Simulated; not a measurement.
# CrN, PBE with spin-orbit coupling: a self-consistent calculation at fixed positions

Program: an electronic-structure code (development build), plane waves with its own PAW datasets. The cell is a known structure type with other elements put in, at an estimated volume. It was generated, and needn't be a real material.

## Input

Lengths are in Å, energies in eV and positions fractional. Keys for the starting density, mixing and convergence are left out.

```yaml
crystal:
  lattice:
    - [0.0, 2.008538, 2.008538]
    - [2.008538, 0.0, 2.008538]
    - [2.008538, 2.008538, 0.0]
  atoms:
    - { symbol: Cr, position: [0.0, 0.0, 0.0], spin: 3, spin_axis: [0.70711, 0.70711, 0.0] }
    - { symbol: "N", position: [0.5, 0.5, 0.5] }
kpoints:
  mp_grid: { grid: [8, 8, 8], shift: [0.0, 0.0, 0.0] }
magnetization:
  noncollinear: true
  spin_orbit: true
scf:
  occupations: { method: fermi_dirac, width: 0.0233 }
hamiltonian:
  pseudopotentials: { kind: paw_fr }
  xc: pbe
basis:
  ecutwfc: 420
```

## Result

- Free energy: -3762.4369 eV per cell, -1881.2184 eV per atom (its zero depends on the PAW datasets)
- Energy extrapolated to zero smearing: -3762.4346 eV per cell
- Valence electrons: 19
- k-points at the start of the run: 95
- Spin: spinor wavefunctions
- Total spin moment of the cell: about (1.3, 1.3, 0.0) μB

Electrons near each atom are the smooth valence density's integral over a sphere (radii in Å: Cr 1.40, N 1.02). The spheres may overlap, only waves up to 11 Å⁻¹ are summed, and the values aren't ionic charges. The spin moments are the program's own, under a smooth weight round each atom that overlaps its neighbours', so an atom can show some of a neighbour's spin and they needn't add up to the total.

| Atom | Electrons | Spin moment (x, y, z), μB |
|---|---|---|
| Cr 1 | 14.55 | 1.17, 1.17, 0.00 |
| N 2 | 5.14 | 0.26, 0.26, 0.00 |

Long-wave Fourier components of the smooth valence density, as its integral over the cell times exp(-iG·r), in electrons:

| h k l | d, Å | Re | Im |
|---|---|---|---|
| 0 0 1 | 2.319 | 5.07 | 0.00 |
| 0 1 0 | 2.319 | 5.07 | 0.00 |
| 1 0 0 | 2.319 | 5.07 | 0.00 |
| 1 1 1 | 2.319 | 5.07 | 0.00 |
| 0 1 1 | 2.009 | 8.74 | 0.00 |
| 1 0 1 | 2.009 | 8.74 | 0.00 |
| 1 1 0 | 2.009 | 8.74 | 0.00 |
| 0 1 -1 | 1.420 | 4.95 | 0.00 |
| 1 0 -1 | 1.420 | 4.95 | 0.00 |
| 1 1 2 | 1.420 | 4.95 | 0.00 |
| 1 -1 0 | 1.420 | 4.95 | 0.00 |
| 1 2 1 | 1.420 | 4.95 | 0.00 |
| 2 1 1 | 1.420 | 4.95 | 0.00 |
| 1 1 -1 | 1.211 | 2.41 | 0.00 |

This state isn't known to be the ground state.
